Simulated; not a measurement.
# BiCa3, r2SCAN with spin-orbit coupling: a self-consistent calculation at fixed positions

Program: an electronic-structure code (development build), plane waves with its own PAW datasets. The cell is a known structure type with other elements put in, at an estimated volume. It was generated, and needn't be a real material.

## Input

Lengths are in Å, energies in eV and positions fractional. Keys for the starting density, mixing and convergence are left out.

```yaml
crystal:
  lattice:
    - [0.0, 3.462963, 3.462963]
    - [3.462963, 0.0, 3.462963]
    - [3.462963, 3.462963, 0.0]
  atoms:
    - { symbol: Bi, position: [0.0, 0.0, 0.0] }
    - { symbol: Ca, position: [0.5, 0.5, 0.5] }
    - { symbol: Ca, position: [0.25, 0.25, 0.25] }
    - { symbol: Ca, position: [0.75, 0.75, 0.75] }
kpoints:
  mp_grid: { grid: [5, 5, 5], shift: [0.0, 0.0, 0.0] }
magnetization:
  noncollinear: true
  spin_orbit: true
scf:
  occupations: { method: fermi_dirac }
hamiltonian:
  pseudopotentials: { kind: paw_fr }
  xc: r2scan
basis:
  ecutwfc: 500
```

## Result

- Free energy: -17838.6072 eV per cell, -4459.6518 eV per atom (its zero depends on the PAW datasets)
- Energy extrapolated to zero smearing: -17838.5535 eV per cell
- Valence electrons: 45
- k-points at the start of the run: 10
- Spin: spinor wavefunctions, with every site's spin moment under 0.01 μB

Electrons near each atom are the smooth valence density's integral over a sphere (radii in Å: Bi 1.40, Ca 1.40). The spheres may overlap, only waves up to 11 Å⁻¹ are summed, and the values aren't ionic charges.

| Atom | Electrons |
|---|---|
| Bi 1 | 13.27 |
| Ca 2 | 8.79 |
| Ca 3 | 8.87 |
| Ca 4 | 8.87 |

Long-wave Fourier components of the smooth valence density, as its integral over the cell times exp(-iG·r), in electrons:

| h k l | d, Å | Re | Im |
|---|---|---|---|
| 0 0 1 | 3.999 | 3.39 | 0.00 |
| 0 1 0 | 3.999 | 3.39 | 0.00 |
| 1 0 0 | 3.999 | 3.39 | 0.00 |
| 1 1 1 | 3.999 | 3.39 | 0.00 |
| 0 1 1 | 3.463 | 2.82 | 0.00 |
| 1 0 1 | 3.463 | 2.82 | 0.00 |
| 1 1 0 | 3.463 | 2.82 | 0.00 |
| 0 1 -1 | 2.449 | 20.0 | 0.00 |
| 1 0 -1 | 2.449 | 20.0 | 0.00 |
| 1 1 2 | 2.449 | 20.0 | 0.00 |
| 1 2 1 | 2.449 | 20.0 | 0.00 |
| 1 -1 0 | 2.449 | 20.0 | 0.00 |
| 2 1 1 | 2.449 | 20.0 | 0.00 |
| 0 1 2 | 2.088 | 0.79 | 0.00 |

This state isn't known to be the ground state.
